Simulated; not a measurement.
# Pd3In3Sm3, PBE: a self-consistent calculation at fixed positions

Program: an electronic-structure code (development build), plane waves with its own PAW datasets. The cell is a known structure type with other elements put in, at an estimated volume. It was generated, and needn't be a real material.

## Input

Lengths are in Å, energies in eV and positions fractional. Keys for the starting density, mixing and convergence are left out.

```yaml
crystal:
  lattice:
    - [3.80200097, 6.58525675, 0.0]
    - [-3.80200097, 6.58525675, 0.0]
    - [0.0, 0.0, 3.98431555]
  atoms:
    - { symbol: Pd, position: [0.3333, 0.3334, 0.0], spin: 1.0 }
    - { symbol: Pd, position: [0.6667, 0.6666, 0.0], spin: 1.0 }
    - { symbol: In, position: [0.245, 0.755, 0.0] }
    - { symbol: In, position: [0.755, 0.0, 0.0] }
    - { symbol: In, position: [0.0, 0.245, 0.0] }
    - { symbol: Sm, position: [0.585, 0.415, 0.5], spin: 5.0 }
    - { symbol: Sm, position: [0.415, 0.0, 0.5], spin: 5.0 }
    - { symbol: Sm, position: [0.0, 0.585, 0.5], spin: 5.0 }
    - { symbol: Pd, position: [0.0, 0.0, 0.5], spin: 1.0 }
kpoints:
  mp_grid: { grid: [3, 3, 5], shift: [0.0, 0.0, 0.0] }
magnetization:
  spin_polarized: true
scf:
  occupations: { method: fermi_dirac, width: 0.0991 }
hamiltonian:
  pseudopotentials: { kind: paw }
  xc: pbe
basis:
  ecutwfc: 420
```

## Result

- Free energy: -62452.1567 eV per cell, -6939.1285 eV per atom (its zero depends on the PAW datasets)
- Energy extrapolated to zero smearing: -62451.7563 eV per cell
- Valence electrons: 141
- k-points at the start of the run: 12
- Spin: collinear
- Total spin moment of the cell: about 17.5 μB

Electrons near each atom are the smooth valence density's integral over a sphere (radii in Å: Pd 1.40, In 1.40, Sm 1.40). The spheres may overlap, only waves up to 11 Å⁻¹ are summed, and the values aren't ionic charges. The spin moments are the program's own, from other spheres that don't overlap.

| Atom | Electrons | Spin moment, μB |
|---|---|---|
| Pd 1 | 17.34 | -0.03 |
| Pd 2 | 17.34 | -0.03 |
| In 3 | 11.60 | 0.00 |
| In 4 | 11.60 | 0.00 |
| In 5 | 11.60 | 0.00 |
| Sm 6 | 13.78 | 5.57 |
| Sm 7 | 13.78 | 5.57 |
| Sm 8 | 13.78 | 5.57 |
| Pd 9 | 17.47 | 0.00 |

Long-wave Fourier components of the smooth valence density, as its integral over the cell times exp(-iG·r), in electrons:

| h k l | d, Å | Re | Im |
|---|---|---|---|
| 0 1 0 | 6.585 | 2.20 | 0.00 |
| 1 1 0 | 6.585 | 2.22 | 0.00 |
| 1 0 0 | 6.585 | 2.22 | 0.00 |
| 0 0 1 | 3.984 | 9.16 | 0.00 |
| 1 2 0 | 3.802 | 19.2 | -2.53 |
| 1 -1 0 | 3.802 | 19.2 | -2.53 |
| 2 1 0 | 3.802 | 19.3 | 2.53 |
| 0 1 1 | 3.409 | -9.72 | 0.00 |
| 0 1 -1 | 3.409 | -9.72 | 0.00 |
| 1 1 1 | 3.409 | -9.71 | 0.00 |
| 1 1 -1 | 3.409 | -9.71 | 0.00 |
| 1 0 1 | 3.409 | -9.71 | 0.00 |
| 1 0 -1 | 3.409 | -9.71 | 0.00 |
| 0 2 0 | 3.293 | 10.5 | 0.00 |

This state isn't known to be the ground state. An open f shell has many self-consistent states, and a run often ends in a higher one.
